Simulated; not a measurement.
# LaMg3, r2SCAN: a self-consistent calculation at fixed positions

Program: an electronic-structure code (development build), plane waves with its own PAW datasets. The cell matches entry 1522791 of the Crystallography Open Database, at 1.006 times its volume per atom.

## Input

Lengths are in Å, energies in eV and positions fractional. Keys for the starting density, mixing and convergence are left out.

```yaml
crystal:
  lattice:
    - [0.0, 3.75440411, 3.75440411]
    - [3.75440411, 0.0, 3.75440411]
    - [3.75440411, 3.75440411, 0.0]
  atoms:
    - { symbol: La, position: [0.0, 0.0, 0.0] }
    - { symbol: Mg, position: [0.5, 0.5, 0.5] }
    - { symbol: Mg, position: [0.25, 0.25, 0.25] }
    - { symbol: Mg, position: [0.75, 0.75, 0.75] }
kpoints:
  mp_grid: { grid: [4, 4, 4], shift: [0.0, 0.0, 0.0] }
magnetization:
  spin_polarized: false
scf:
  occupations: { method: fermi_dirac }
  lower_state_search: "off"
hamiltonian:
  pseudopotentials: { kind: paw }
  xc: r2scan
basis:
  ecutwfc: 500
```

## Result

- Free energy: -12044.5280 eV per cell, -3011.1320 eV per atom (its zero depends on the PAW datasets)
- Energy extrapolated to zero smearing: -12044.5045 eV per cell
- Valence electrons: 41
- k-points at the start of the run: 8
- Spin: not polarised

Electrons near each atom are the smooth valence density's integral over a sphere (radii in Å: La 1.40, Mg 1.40). The spheres may overlap, only waves up to 11 Å⁻¹ are summed, and the values aren't ionic charges.

| Atom | Electrons |
|---|---|
| La 1 | 8.23 |
| Mg 2 | 8.82 |
| Mg 3 | 8.92 |
| Mg 4 | 8.92 |

Long-wave Fourier components of the smooth valence density, as its integral over the cell times exp(-iG·r), in electrons:

| h k l | d, Å | Re | Im |
|---|---|---|---|
| 0 1 0 | 4.335 | -1.81 | 0.00 |
| 1 0 0 | 4.335 | -1.81 | 0.00 |
| 0 0 1 | 4.335 | -1.81 | 0.00 |
| 1 1 1 | 4.335 | -1.81 | 0.00 |
| 0 1 1 | 3.754 | -2.34 | 0.00 |
| 1 0 1 | 3.754 | -2.34 | 0.00 |
| 1 1 0 | 3.754 | -2.34 | 0.00 |
| 1 -1 0 | 2.655 | 23.1 | 0.00 |
| 0 1 -1 | 2.655 | 23.1 | 0.00 |
| 1 0 -1 | 2.655 | 23.1 | 0.00 |
| 1 2 1 | 2.655 | 23.1 | 0.00 |
| 2 1 1 | 2.655 | 23.1 | 0.00 |
| 1 1 2 | 2.655 | 23.1 | 0.00 |
| 1 2 0 | 2.264 | -3.97 | 0.00 |

This state isn't known to be the ground state.
